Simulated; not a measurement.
# Tl3Se3As, PBE: a self-consistent calculation at fixed positions

Program: an electronic-structure code (development build), plane waves with its own PAW datasets. The cell matches entry 1527527 of the Crystallography Open Database, at 0.981 times its volume per atom.

## Input

Lengths are in Å, energies in eV and positions fractional. Keys for the starting density, mixing and convergence are left out.

```yaml
crystal:
  lattice:
    - [4.902852, 2.83066, 2.349266]
    - [-4.902852, 2.83066, 2.349266]
    - [0.0, -5.661329, 2.349266]
  atoms:
    - { symbol: Tl, position: [0.2052, 0.2052, 0.5896] }
    - { symbol: Tl, position: [0.5896, 0.2052, 0.2052] }
    - { symbol: Tl, position: [0.2052, 0.5896, 0.2052] }
    - { symbol: Se, position: [0.6532, 0.6532, 0.0376] }
    - { symbol: Se, position: [0.0376, 0.6532, 0.6532] }
    - { symbol: Se, position: [0.6532, 0.0376, 0.6532] }
    - { symbol: As, position: [0.745, 0.745, 0.745] }
kpoints:
  mp_grid: { grid: [4, 4, 4], shift: [0.0, 0.0, 0.0] }
magnetization:
  spin_polarized: false
scf:
  occupations: { method: fermi_dirac }
  lower_state_search: "off"
hamiltonian:
  pseudopotentials: { kind: paw }
  xc: pbe
basis:
  ecutwfc: 420
```

## Result

- Free energy: -55595.8212 eV per cell, -7942.2602 eV per atom (its zero depends on the PAW datasets)
- Energy extrapolated to zero smearing: -55595.7936 eV per cell
- Valence electrons: 102
- k-points at the start of the run: 13
- Spin: not polarised

Electrons near each atom are the smooth valence density's integral over a sphere (radii in Å: Tl 1.40, Se 1.40, As 1.40). The spheres may overlap, only waves up to 11 Å⁻¹ are summed, and the values aren't ionic charges.

| Atom | Electrons |
|---|---|
| Tl 1 | 11.18 |
| Tl 2 | 11.18 |
| Tl 3 | 11.18 |
| Se 4 | 15.12 |
| Se 5 | 15.12 |
| Se 6 | 15.12 |
| As 7 | 14.62 |

Long-wave Fourier components of the smooth valence density, as its integral over the cell times exp(-iG·r), in electrons:

| h k l | d, Å | Re | Im |
|---|---|---|---|
| 0 1 0 | 5.423 | -5.83 | 18.2 |
| 0 0 1 | 5.423 | -5.83 | 18.2 |
| 1 0 0 | 5.423 | -5.83 | 18.2 |
| 0 1 -1 | 4.903 | 0.86 | 0.00 |
| 1 0 -1 | 4.903 | 0.86 | 0.00 |
| 1 -1 0 | 4.903 | 0.86 | 0.00 |
| 1 1 -1 | 3.637 | 11.3 | 9.59 |
| 1 -1 1 | 3.637 | 11.3 | 9.59 |
| 1 -1 -1 | 3.637 | 11.3 | -9.59 |
| 1 1 0 | 3.255 | -24.9 | 20.3 |
| 0 1 1 | 3.255 | -24.9 | 20.3 |
| 1 0 1 | 3.255 | -24.9 | 20.3 |
| 0 1 -2 | 2.921 | -5.82 | -3.55 |
| 0 2 -1 | 2.921 | -5.82 | 3.55 |

This state isn't known to be the ground state.
